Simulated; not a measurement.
# I3Gd, PBE: a self-consistent calculation at fixed positions

Program: an electronic-structure code (development build), plane waves with its own PAW datasets. The cell is a known structure type with other elements put in, then strained and with its atoms displaced. It was generated, and needn't be a real material.

## Input

Lengths are in Å, energies in eV and positions fractional. Keys for the starting density, mixing and convergence are left out.

```yaml
crystal:
  lattice:
    - [5.276197, -0.106266, -0.002126]
    - [-0.106266, 5.265443, -0.06837]
    - [-0.002126, -0.06837, 5.323421]
  atoms:
    - { symbol: I, position: [0.951597, 0.482865, 0.516269] }
    - { symbol: I, position: [0.602662, 0.065122, 0.461754] }
    - { symbol: I, position: [0.503067, 0.46547, 0.952893] }
    - { symbol: Gd, position: [0.988258, 0.077327, 0.033273] }
kpoints:
  mp_grid: { grid: [4, 4, 4], shift: [0.0, 0.5, 0.0] }
magnetization:
  spin_polarized: false
scf:
  occupations: { method: fermi_dirac }
  lower_state_search: "off"
hamiltonian:
  pseudopotentials: { kind: paw }
  xc: pbe
basis:
  ecutwfc: 420
```

## Result

- Free energy: -31866.0919 eV per cell, -7966.5230 eV per atom (its zero depends on the PAW datasets)
- Energy extrapolated to zero smearing: -31865.6125 eV per cell
- Valence electrons: 69
- k-points at the start of the run: 32
- Spin: not polarised

Electrons near each atom are the smooth valence density's integral over a sphere (radii in Å: I 1.40, Gd 1.40). The spheres may overlap, only waves up to 11 Å⁻¹ are summed, and the values aren't ionic charges.

| Atom | Electrons |
|---|---|
| I 1 | 15.12 |
| I 2 | 15.14 |
| I 3 | 15.14 |
| Gd 4 | 15.72 |

Long-wave Fourier components of the smooth valence density, as the integral over the cell of the density times exp(-iG·r), in electrons:

| h k l | d, Å | Re | Im |
|---|---|---|---|
| 0 0 1 | 5.322 | -0.09 | -0.88 |
| 1 0 0 | 5.273 | 2.39 | 14.0 |
| 0 1 0 | 5.261 | -2.19 | -17.0 |
| 1 -1 0 | 3.802 | -1.19 | 4.47 |
| 0 1 -1 | 3.791 | 2.08 | 7.22 |
| 1 0 -1 | 3.749 | -3.05 | -6.74 |
| 1 0 1 | 3.743 | -0.04 | -12.0 |
| 0 1 1 | 3.694 | -0.83 | -11.7 |
| 1 1 0 | 3.651 | 6.06 | 3.00 |
| 1 -1 1 | 3.119 | 41.5 | 5.41 |
| 1 -1 -1 | 3.068 | 35.5 | 0.57 |
| 1 1 -1 | 3.038 | 32.3 | -7.97 |
| 1 1 1 | 2.985 | 34.0 | -5.64 |
| 0 0 2 | 2.661 | 33.0 | 3.49 |

This state isn't known to be the ground state. Spin polarisation was switched off, and a magnetic state may lie much lower.
